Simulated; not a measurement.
# Rh4Tb2Si4, PBE: a self-consistent calculation at fixed positions

Program: an electronic-structure code (development build), plane waves with its own PAW datasets. The cell matches entry 1537997 of the Crystallography Open Database, at 1.037 times its volume per atom.

## Input

Lengths are in Å, energies in eV and positions fractional. Keys for the starting density, mixing and convergence are left out.

```yaml
crystal:
  lattice:
    - [0.0, 4.08584083, 0.0]
    - [2.04292041, -2.04292041, 5.03518903]
    - [-4.08584083, 0.0, 10.07037806]
  atoms:
    - { symbol: Rh, position: [0.125, 0.25, 0.625], spin: 1.0 }
    - { symbol: Rh, position: [0.625, 0.25, 0.125], spin: -1.0 }
    - { symbol: Rh, position: [0.375, 0.75, 0.875], spin: 1.0 }
    - { symbol: Rh, position: [0.875, 0.75, 0.375], spin: -1.0 }
    - { symbol: Tb, position: [0.0, 0.0, 0.0], spin: 6.0 }
    - { symbol: Tb, position: [0.5, 0.0, 0.5], spin: -6.0 }
    - { symbol: Si, position: [0.1885, 0.377, 0.1885] }
    - { symbol: Si, position: [0.6885, 0.377, 0.6885] }
    - { symbol: Si, position: [0.3115, 0.623, 0.3115] }
    - { symbol: Si, position: [0.8115, 0.623, 0.8115] }
kpoints:
  mp_grid: { grid: [5, 5, 3], shift: [0.0, 0.0, 0.5] }
magnetization:
  spin_polarized: true
scf:
  occupations: { method: fermi_dirac }
hamiltonian:
  pseudopotentials: { kind: paw }
  xc: pbe
basis:
  ecutwfc: 420
```

## Result

- Free energy: -48053.4179 eV per cell, -4805.3418 eV per atom (its zero depends on the PAW datasets)
- Energy extrapolated to zero smearing: -48053.1866 eV per cell
- Valence electrons: 122
- k-points at the start of the run: 24
- Spin: collinear
- Total spin moment of the cell: about 0.0 μB

Electrons near each atom are the smooth valence density's integral over a sphere (radii in Å: Rh 1.40, Tb 1.40, Si 1.40). The spheres may overlap, only waves up to 11 Å⁻¹ are summed, and the values aren't ionic charges. The spin moments are the program's own, from other spheres that don't overlap.

| Atom | Electrons | Spin moment, μB |
|---|---|---|
| Rh 1 | 16.53 | -0.01 |
| Rh 2 | 16.53 | 0.01 |
| Rh 3 | 16.53 | 0.01 |
| Rh 4 | 16.53 | -0.01 |
| Tb 5 | 16.72 | 5.86 |
| Tb 6 | 16.72 | -5.86 |
| Si 7 | 3.82 | 0.00 |
| Si 8 | 3.82 | 0.00 |
| Si 9 | 3.82 | 0.00 |
| Si 10 | 3.82 | 0.00 |

Long-wave Fourier components of the smooth valence density, as its integral over the cell times exp(-iG·r), in electrons:

| h k l | d, Å | Re | Im |
|---|---|---|---|
| 0 1 2 | 5.035 | -26.1 | 0.00 |
| 1 -1 -1 | 3.786 | 21.8 | 0.00 |
| 1 0 1 | 3.786 | 21.8 | 0.00 |
| 0 0 2 | 3.786 | 21.8 | 0.00 |
| 0 1 0 | 3.786 | 21.8 | 0.00 |
| 1 0 -1 | 2.889 | -15.4 | 0.00 |
| 1 -1 1 | 2.889 | -15.4 | 0.00 |
| 1 1 3 | 2.594 | 22.1 | 0.00 |
| 1 -2 -3 | 2.594 | 22.1 | 0.00 |
| 0 1 4 | 2.594 | 22.1 | 0.00 |
| 0 2 2 | 2.594 | 22.1 | 0.00 |
| 0 2 4 | 2.518 | 53.3 | 0.00 |
| 1 0 3 | 2.506 | 55.5 | 0.00 |
| 1 -1 -3 | 2.506 | 55.5 | 0.00 |

This state isn't known to be the ground state. An open f shell has many self-consistent states, and a run often ends in a higher one.
